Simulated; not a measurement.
# Cr2Se2, r2SCAN: a self-consistent calculation at fixed positions

Program: an electronic-structure code (development build), plane waves with its own PAW datasets. The cell is a known structure type with other elements put in, at an estimated volume. It was generated, and needn't be a real material.

## Input

Lengths are in Å, energies in eV and positions fractional. Keys for the starting density, mixing and convergence are left out.

```yaml
crystal:
  lattice:
    - [3.637563, 0.0, 0.0]
    - [-1.818781, 3.150227, 0.0]
    - [0.0, 0.0, 6.070341]
  atoms:
    - { symbol: Cr, position: [0.0, 0.0, 0.0] }
    - { symbol: Cr, position: [0.0, 0.0, 0.5] }
    - { symbol: Se, position: [0.33333, 0.66667, 0.25] }
    - { symbol: Se, position: [0.66666, 0.33333, 0.75] }
kpoints:
  mp_grid: { grid: [6, 6, 3], shift: [0.0, 0.0, 0.5] }
magnetization:
  spin_polarized: false
scf:
  occupations: { method: fermi_dirac }
  lower_state_search: "off"
hamiltonian:
  pseudopotentials: { kind: paw }
  xc: r2scan
basis:
  ecutwfc: 500
```

## Result

- Free energy: -17720.7703 eV per cell, -4430.1926 eV per atom (its zero depends on the PAW datasets)
- Energy extrapolated to zero smearing: -17720.6339 eV per cell
- Valence electrons: 60
- k-points at the start of the run: 14
- Spin: not polarised

Electrons near each atom are the smooth valence density's integral over a sphere (radii in Å: Cr 1.40, Se 1.40). The spheres may overlap, only waves up to 11 Å⁻¹ are summed, and the values aren't ionic charges.

| Atom | Electrons |
|---|---|
| Cr 1 | 13.25 |
| Cr 2 | 13.25 |
| Se 3 | 15.23 |
| Se 4 | 15.23 |

Long-wave Fourier components of the smooth valence density, as its integral over the cell times exp(-iG·r), in electrons:

| h k l | d, Å | Re | Im |
|---|---|---|---|
| 1 0 0 | 3.150 | 8.10 | 0.00 |
| 1 -1 0 | 3.150 | 8.10 | 0.00 |
| 0 1 0 | 3.150 | 8.10 | 0.00 |
| 0 0 2 | 3.035 | -3.08 | 0.00 |
| 0 1 1 | 2.796 | 17.9 | 0.00 |
| 0 1 -1 | 2.796 | -17.9 | 0.00 |
| 1 0 1 | 2.796 | -17.9 | 0.00 |
| 1 0 -1 | 2.796 | 17.9 | 0.00 |
| 1 -1 1 | 2.796 | 17.9 | 0.00 |
| 1 -1 -1 | 2.796 | -17.9 | 0.00 |
| 0 1 2 | 2.186 | 23.0 | 0.00 |
| 0 1 -2 | 2.186 | 23.0 | 0.00 |
| 1 0 2 | 2.186 | 23.0 | 0.00 |
| 1 0 -2 | 2.186 | 23.0 | 0.00 |

This state isn't known to be the ground state.
